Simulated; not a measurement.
# F6VHf, PBE: a self-consistent calculation at fixed positions

Program: an electronic-structure code (development build), plane waves with its own PAW datasets. The cell is a slab in vacuum. It was generated, and needn't be a real material.

## Input

Lengths are in Å, energies in eV and positions fractional. Keys for the starting density, mixing and convergence are left out.

```yaml
crystal:
  lattice:
    - [5.560027, 0.0, 0.0]
    - [-2.800356, -4.885816, 0.0]
    - [0.0, 0.0, 20.55114062]
  atoms:
    - { symbol: F, position: [0.456172, 0.047104, 0.524972] }
    - { symbol: F, position: [0.799452, 0.72276, 0.41360235] }
    - { symbol: F, position: [0.954965, 0.056107, 0.52425267] }
    - { symbol: F, position: [0.27714, 0.701734, 0.41531203] }
    - { symbol: F, position: [0.279528, 0.186509, 0.41438562] }
    - { symbol: F, position: [0.953847, 0.564019, 0.52793215] }
    - { symbol: V, position: [0.786321, 0.2047, 0.58639765], spin: 2.0 }
    - { symbol: Hf, position: [0.130311, 0.884566, 0.47134998] }
kpoints:
  mp_grid: { grid: [4, 4, 1], shift: [0.5, 0.0, 0.0] }
magnetization:
  spin_polarized: true
scf:
  occupations: { method: gaussian, width: 0.0674 }
hamiltonian:
  pseudopotentials: { kind: paw }
  xc: pbe
efield:
  axis: 3
  dipole_correction: true
basis:
  ecutwfc: 420
```

## Result

- Free energy: -23487.1586 eV per cell, -2935.8948 eV per atom (its zero depends on the PAW datasets)
- Energy extrapolated to zero smearing: -23487.1528 eV per cell
- Valence electrons: 81
- k-points at the start of the run: 8
- Spin: collinear
- Total spin moment of the cell: about 3.0 μB

Electrons near each atom are the smooth valence density's integral over a sphere (radii in Å: F 0.96, V 1.40, Hf 1.40). The spheres may overlap, only waves up to 11 Å⁻¹ are summed, and the values aren't ionic charges. The spin moments are the program's own, from other spheres that don't overlap.

| Atom | Electrons | Spin moment, μB |
|---|---|---|
| F 1 | 6.79 | 0.01 |
| F 2 | 6.64 | -0.13 |
| F 3 | 6.76 | 0.01 |
| F 4 | 6.66 | -0.10 |
| F 5 | 6.72 | -0.03 |
| F 6 | 6.76 | 0.00 |
| V 7 | 11.84 | 2.13 |
| Hf 8 | 24.98 | 0.00 |

Long-wave Fourier components of the smooth valence density, as its integral over the cell times exp(-iG·r), in electrons:

| h k l | d, Å | Re | Im |
|---|---|---|---|
| 0 0 1 | 20.551 | -74.8 | -5.63 |
| 0 0 2 | 10.276 | 58.2 | 9.87 |
| 0 0 3 | 6.850 | -36.4 | -11.6 |
| 0 0 4 | 5.138 | 15.3 | 10.2 |
| 0 1 0 | 4.886 | 24.8 | 9.22 |
| 1 -1 0 | 4.841 | -8.37 | -23.7 |
| 1 0 0 | 4.824 | 22.9 | -10.2 |
| 0 1 1 | 4.753 | -12.7 | -9.66 |
| 0 1 -1 | 4.753 | -35.1 | -9.28 |
| 1 -1 1 | 4.712 | 0.11 | 14.8 |
| 1 -1 -1 | 4.712 | 15.3 | 31.9 |
| 1 0 1 | 4.696 | -33.6 | 10.3 |
| 1 0 -1 | 4.696 | -10.5 | 10.6 |
| 0 1 2 | 4.412 | 2.10 | 10.8 |

This state isn't known to be the ground state.
